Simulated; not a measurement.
# Be8Pd2K2Er4, r2SCAN: a self-consistent calculation at fixed positions

Program: an electronic-structure code (development build), plane waves with its own PAW datasets. The cell is a known structure type with other elements put in, at an estimated volume. It was generated, and needn't be a real material.

## Input

Lengths are in Å, energies in eV and positions fractional. Keys for the starting density, mixing and convergence are left out.

```yaml
crystal:
  lattice:
    - [3.58082, 0.0, 0.0]
    - [1.79041, -6.061206, 0.0]
    - [0.0, 0.0, -12.476878]
  atoms:
    - { symbol: Be, position: [0.4366, 0.1268, 0.75] }
    - { symbol: Be, position: [0.5634, 0.8732, 0.25] }
    - { symbol: Pd, position: [0.8391, 0.3218, 0.75] }
    - { symbol: Pd, position: [0.1609, 0.6782, 0.25] }
    - { symbol: K, position: [0.1129, 0.7742, 0.75] }
    - { symbol: K, position: [0.8871, 0.2258, 0.25] }
    - { symbol: Be, position: [0.73383, 0.53234, 0.8893] }
    - { symbol: Be, position: [0.26617, 0.46766, 0.3893] }
    - { symbol: Be, position: [0.26617, 0.46766, 0.1107] }
    - { symbol: Be, position: [0.73383, 0.53234, 0.6107] }
    - { symbol: Be, position: [0.0, 0.0, 0.0] }
    - { symbol: Be, position: [0.0, 0.0, 0.5] }
    - { symbol: Er, position: [0.63439, 0.73122, 0.06445] }
    - { symbol: Er, position: [0.36561, 0.26878, 0.56445] }
    - { symbol: Er, position: [0.36561, 0.26878, 0.93555] }
    - { symbol: Er, position: [0.63439, 0.73122, 0.43555] }
kpoints:
  mp_grid: { grid: [5, 3, 2], shift: [0.5, 0.0, 0.5] }
magnetization:
  spin_polarized: false
scf:
  occupations: { method: fermi_dirac }
  lower_state_search: standard
hamiltonian:
  pseudopotentials: { kind: paw }
  xc: r2scan
basis:
  ecutwfc: 500
```

## Result

- Free energy: -66173.4910 eV per cell, -4135.8432 eV per atom (its zero depends on the PAW datasets)
- Energy extrapolated to zero smearing: -66172.6862 eV per cell
- Valence electrons: 158
- k-points at the start of the run: 8
- Spin: not polarised

Electrons near each atom are the smooth valence density's integral over a sphere (radii in Å: Be 1.31, Pd 1.40, K 1.40, Er 1.40). The spheres may overlap, only waves up to 11 Å⁻¹ are summed, and the values aren't ionic charges.

| Atom | Electrons |
|---|---|
| Be 1 | 2.27 |
| Be 2 | 2.27 |
| Pd 3 | 17.77 |
| Pd 4 | 17.77 |
| K 5 | 8.00 |
| K 6 | 8.00 |
| Be 7 | 2.08 |
| Be 8 | 2.08 |
| Be 9 | 2.08 |
| Be 10 | 2.08 |
| Be 11 | 1.75 |
| Be 12 | 1.75 |
| Er 13 | 20.30 |
| Er 14 | 20.30 |
| Er 15 | 20.30 |
| Er 16 | 20.30 |

Long-wave Fourier components of the smooth valence density, as its integral over the cell times exp(-iG·r), in electrons:

| h k l | d, Å | Re | Im |
|---|---|---|---|
| 0 0 2 | 6.238 | 7.77 | 0.00 |
| 0 1 0 | 6.061 | -21.8 | 0.00 |
| 0 1 1 | 5.452 | 44.8 | 0.00 |
| 0 1 -1 | 5.452 | -44.8 | 0.00 |
| 0 1 2 | 4.347 | 4.72 | 0.00 |
| 0 1 -2 | 4.347 | 4.72 | 0.00 |
| 1 0 0 | 3.434 | -19.6 | 0.00 |
| 1 1 0 | 3.434 | -19.6 | 0.00 |
| 0 1 3 | 3.429 | 44.9 | 0.00 |
| 0 1 -3 | 3.429 | -44.9 | 0.00 |
| 1 0 1 | 3.311 | 2.96 | 0.00 |
| 1 0 -1 | 3.311 | -2.96 | 0.00 |
| 1 1 1 | 3.311 | -2.95 | 0.00 |
| 1 1 -1 | 3.311 | 2.95 | 0.00 |

This state isn't known to be the ground state.
